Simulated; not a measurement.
# Fe2Cl4, PBEsol +U with spin-orbit coupling: a self-consistent calculation at fixed positions

Program: an electronic-structure code (development build), plane waves with its own PAW datasets. The cell is a known structure type with other elements put in, at an estimated volume. It was generated, and needn't be a real material.

## Input

Lengths are in Å, energies in eV and positions fractional. Keys for the starting density, mixing and convergence are left out.

```yaml
crystal:
  lattice:
    - [5.85661455, 0.0, 0.0]
    - [0.0, 5.85661455, 0.0]
    - [0.0, 0.0, 3.8498554]
  atoms:
    - { symbol: Fe, position: [0.0, 0.0, 0.0] }
    - { symbol: Fe, position: [0.5, 0.5, 0.5] }
    - { symbol: Cl, position: [0.304, 0.304, 0.0] }
    - { symbol: Cl, position: [0.696, 0.696, 0.0] }
    - { symbol: Cl, position: [0.804, 0.196, 0.5] }
    - { symbol: Cl, position: [0.196, 0.804, 0.5] }
kpoints:
  mp_grid: { grid: [3, 3, 5], shift: [0.5, 0.5, 0.5] }
magnetization:
  noncollinear: true
  spin_orbit: true
scf:
  occupations: { method: gaussian, width: 0.0406 }
hamiltonian:
  pseudopotentials: { kind: paw_fr }
  xc: pbesol
  hubbard:
    projectors: all-electron-ortho-atomic
    sites: [{ species: Fe, l: d, u_eff: 5.31 }]
    double_counting: amf
basis:
  ecutwfc: 420
```

## Result

- Free energy: -13150.0031 eV per cell, -2191.6672 eV per atom (its zero depends on the PAW datasets)
- Energy extrapolated to zero smearing: -13150.0031 eV per cell
- Valence electrons: 60
- k-points at the start of the run: 9
- Spin: spinor wavefunctions, with every site's spin moment under 0.01 μB

Electrons near each atom are the smooth valence density's integral over a sphere (radii in Å: Fe 1.40, Cl 1.28). The spheres may overlap, only waves up to 11 Å⁻¹ are summed, and the values aren't ionic charges.

| Atom | Electrons |
|---|---|
| Fe 1 | 15.02 |
| Fe 2 | 15.02 |
| Cl 3 | 6.20 |
| Cl 4 | 6.20 |
| Cl 5 | 6.20 |
| Cl 6 | 6.20 |

Eigenvalues of the Hubbard occupation matrices (spin and orbital together):

- Fe 1 3d: 0.12 0.12 0.12 0.12 0.99 0.99 0.99 0.99 1.00 1.00
- Fe 2 3d: 0.12 0.12 0.12 0.12 0.99 0.99 0.99 0.99 1.00 1.00

Long-wave Fourier components of the smooth valence density, as the integral over the cell of the density times exp(-iG·r), in electrons:

| h k l | d, Å | Re | Im |
|---|---|---|---|
| 1 1 0 | 4.141 | 27.9 | 0.00 |
| 1 -1 0 | 4.141 | 27.9 | 0.00 |
| 0 1 1 | 3.217 | 18.2 | 0.00 |
| 0 1 -1 | 3.217 | 18.2 | 0.00 |
| 1 0 1 | 3.217 | 18.2 | 0.00 |
| 1 0 -1 | 3.217 | 18.2 | 0.00 |
| 0 2 0 | 2.928 | 11.9 | 0.00 |
| 2 0 0 | 2.928 | 11.9 | 0.00 |
| 1 1 1 | 2.820 | -11.2 | 0.00 |
| 1 1 -1 | 2.820 | -11.2 | 0.00 |
| 1 -1 1 | 2.820 | 11.2 | 0.00 |
| 1 -1 -1 | 2.820 | 11.2 | 0.00 |
| 1 2 0 | 2.619 | 6.61 | 0.00 |
| 1 -2 0 | 2.619 | -6.61 | 0.00 |

A later search on this cell and these settings reached a lower state, so the state above isn't the ground state.
